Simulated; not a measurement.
# Pb6Rh6Br2Se2, PBE: a self-consistent calculation at fixed positions

Program: an electronic-structure code (development build), plane waves with its own PAW datasets. The cell is a known structure type with other elements put in, then strained and with its atoms displaced. It was generated, and needn't be a real material.

## Input

Lengths are in Å, energies in eV and positions fractional. Keys for the starting density, mixing and convergence are left out.

```yaml
crystal:
  lattice:
    - [7.745899, 0.111256, 0.110212]
    - [0.058815, 4.088754, -0.032758]
    - [-2.038503, -0.136308, 12.430848]
  atoms:
    - { symbol: Pb, position: [0.280895, 0.804983, 0.930049] }
    - { symbol: Pb, position: [0.711744, 0.219772, 0.073654] }
    - { symbol: Pb, position: [0.715055, 0.807567, 0.789672] }
    - { symbol: Pb, position: [0.31458, 0.20583, 0.225765] }
    - { symbol: Pb, position: [0.250754, 0.213114, 0.548496] }
    - { symbol: Pb, position: [0.761694, 0.661947, 0.444335] }
    - { symbol: Rh, position: [0.952414, 0.255627, 0.866099] }
    - { symbol: Rh, position: [0.033822, 0.719794, 0.108575] }
    - { symbol: Rh, position: [0.935956, 0.271322, 0.358517] }
    - { symbol: Rh, position: [0.035085, 0.72369, 0.621332] }
    - { symbol: Rh, position: [0.414329, 0.298954, 0.762314] }
    - { symbol: Rh, position: [0.579442, 0.78037, 0.238137] }
    - { symbol: Br, position: [0.350701, 0.733791, 0.421625] }
    - { symbol: Br, position: [0.639932, 0.22003, 0.59285] }
    - { symbol: Se, position: [0.609391, 0.732063, 0.957539] }
    - { symbol: Se, position: [0.376343, 0.253995, 0.054647] }
kpoints:
  mp_grid: { grid: [3, 5, 2], shift: [0.5, 0.5, 0.5] }
magnetization:
  spin_polarized: false
scf:
  occupations: { method: fermi_dirac }
  lower_state_search: "off"
hamiltonian:
  pseudopotentials: { kind: paw }
  xc: pbe
basis:
  ecutwfc: 420
```

## Result

- Free energy: -126345.1121 eV per cell, -7896.5695 eV per atom (its zero depends on the PAW datasets)
- Energy extrapolated to zero smearing: -126344.8460 eV per cell
- Valence electrons: 232
- k-points at the start of the run: 15
- Spin: not polarised

Electrons near each atom are the smooth valence density's integral over a sphere (radii in Å: Pb 1.40, Rh 1.40, Br 1.40, Se 1.40). The spheres may overlap, only waves up to 11 Å⁻¹ are summed, and the values aren't ionic charges.

| Atom | Electrons |
|---|---|
| Pb 1 | 12.18 |
| Pb 2 | 12.18 |
| Pb 3 | 12.14 |
| Pb 4 | 12.23 |
| Pb 5 | 12.01 |
| Pb 6 | 12.12 |
| Rh 7 | 15.90 |
| Rh 8 | 15.79 |
| Rh 9 | 16.01 |
| Rh 10 | 15.88 |
| Rh 11 | 15.91 |
| Rh 12 | 16.02 |
| Br 13 | 6.13 |
| Br 14 | 6.08 |
| Se 15 | 15.46 |
| Se 16 | 15.54 |

Long-wave Fourier components of the smooth valence density, as its integral over the cell times exp(-iG·r), in electrons:

| h k l | d, Å | Re | Im |
|---|---|---|---|
| 0 0 1 | 12.457 | 26.3 | -1.24 |
| 1 0 0 | 7.660 | -8.72 | 2.89 |
| 1 0 -1 | 7.002 | -23.7 | -3.49 |
| 0 0 2 | 6.229 | 9.49 | 0.32 |
| 1 0 1 | 6.134 | -19.4 | 3.26 |
| 1 0 -2 | 5.224 | 30.2 | -4.74 |
| 1 0 2 | 4.518 | -13.3 | -2.06 |
| 0 0 3 | 4.152 | -4.00 | -1.24 |
| 0 1 0 | 4.087 | -1.40 | -1.76 |
| 0 1 -1 | 3.903 | 6.09 | 3.11 |
| 1 0 -3 | 3.899 | -17.3 | 2.55 |
| 0 1 1 | 3.864 | 7.14 | 0.48 |
| 2 0 0 | 3.830 | 6.09 | 9.72 |
| 2 0 -1 | 3.822 | 7.29 | -3.21 |

This state isn't known to be the ground state.
